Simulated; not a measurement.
# YNb6Sn6, r2SCAN: a self-consistent calculation at fixed positions

Program: an electronic-structure code (development build), plane waves with its own PAW datasets. The cell is strained, with displaced atoms. It was generated, and needn't be a real material.

## Input

Lengths are in Å, energies in eV and positions fractional. Keys for the starting density, mixing and convergence are left out.

```yaml
crystal:
  lattice:
    - [3.11959, 5.200789, -0.035002]
    - [-2.748293, 4.98642, 0.15076]
    - [-0.306932, 0.110427, 9.438858]
  atoms:
    - { symbol: "Y", position: [0.994163, 0.005101, 0.501322] }
    - { symbol: Nb, position: [0.502862, 0.498842, 0.256455] }
    - { symbol: Nb, position: [0.498351, 0.993194, 0.249919] }
    - { symbol: Nb, position: [0.009238, 0.485567, 0.248434] }
    - { symbol: Nb, position: [0.00722, 0.489312, 0.747139] }
    - { symbol: Nb, position: [0.503702, 0.984406, 0.763921] }
    - { symbol: Nb, position: [0.496012, 0.481661, 0.75902] }
    - { symbol: Sn, position: [0.0181, 0.001221, 0.16844] }
    - { symbol: Sn, position: [0.000912, 0.000586, 0.827065] }
    - { symbol: Sn, position: [0.667295, 0.671041, 0.004898] }
    - { symbol: Sn, position: [0.331023, 0.341505, 0.990633] }
    - { symbol: Sn, position: [0.653693, 0.676359, 0.49423] }
    - { symbol: Sn, position: [0.334735, 0.334779, 0.494547] }
kpoints:
  mp_grid: { grid: [4, 4, 2], shift: [0.5, 0.5, 0.5] }
magnetization:
  spin_polarized: false
scf:
  occupations: { method: gaussian, width: 0.0253 }
  lower_state_search: "off"
hamiltonian:
  pseudopotentials: { kind: paw }
  xc: r2scan
basis:
  ecutwfc: 500
```

## Result

- Free energy: -67476.5726 eV per cell, -5190.5056 eV per atom (its zero depends on the PAW datasets)
- Energy extrapolated to zero smearing: -67476.5715 eV per cell
- Valence electrons: 173
- k-points at the start of the run: 16
- Spin: not polarised

Electrons near each atom are the smooth valence density's integral over a sphere (radii in Å: Y 1.40, Nb 1.40, Sn 1.40). The spheres may overlap, only waves up to 11 Å⁻¹ are summed, and the values aren't ionic charges.

| Atom | Electrons |
|---|---|
| Y 1 | 8.79 |
| Nb 2 | 11.36 |
| Nb 3 | 11.40 |
| Nb 4 | 11.31 |
| Nb 5 | 11.29 |
| Nb 6 | 11.39 |
| Nb 7 | 11.37 |
| Sn 8 | 12.35 |
| Sn 9 | 12.37 |
| Sn 10 | 12.47 |
| Sn 11 | 12.48 |
| Sn 12 | 12.49 |
| Sn 13 | 12.49 |

Long-wave Fourier components of the smooth valence density, as its integral over the cell times exp(-iG·r), in electrons:

| h k l | d, Å | Re | Im |
|---|---|---|---|
| 0 0 1 | 9.422 | 3.67 | -0.35 |
| 1 0 0 | 5.239 | -13.1 | -2.59 |
| 1 1 0 | 5.082 | -11.8 | -1.61 |
| 0 1 0 | 4.913 | -11.6 | -0.97 |
| 0 0 2 | 4.711 | -19.0 | 4.80 |
| 1 0 -1 | 4.668 | 2.82 | -1.12 |
| 1 1 1 | 4.524 | -1.49 | 0.14 |
| 1 0 1 | 4.494 | 2.43 | 0.05 |
| 0 1 1 | 4.483 | 3.92 | 0.65 |
| 1 1 -1 | 4.424 | 5.03 | -0.80 |
| 0 1 -1 | 4.240 | 1.74 | -0.07 |
| 1 0 -2 | 3.584 | -7.67 | 6.08 |
| 0 1 2 | 3.522 | -4.98 | 0.64 |
| 1 1 2 | 3.502 | -8.41 | 0.78 |

This state isn't known to be the ground state.
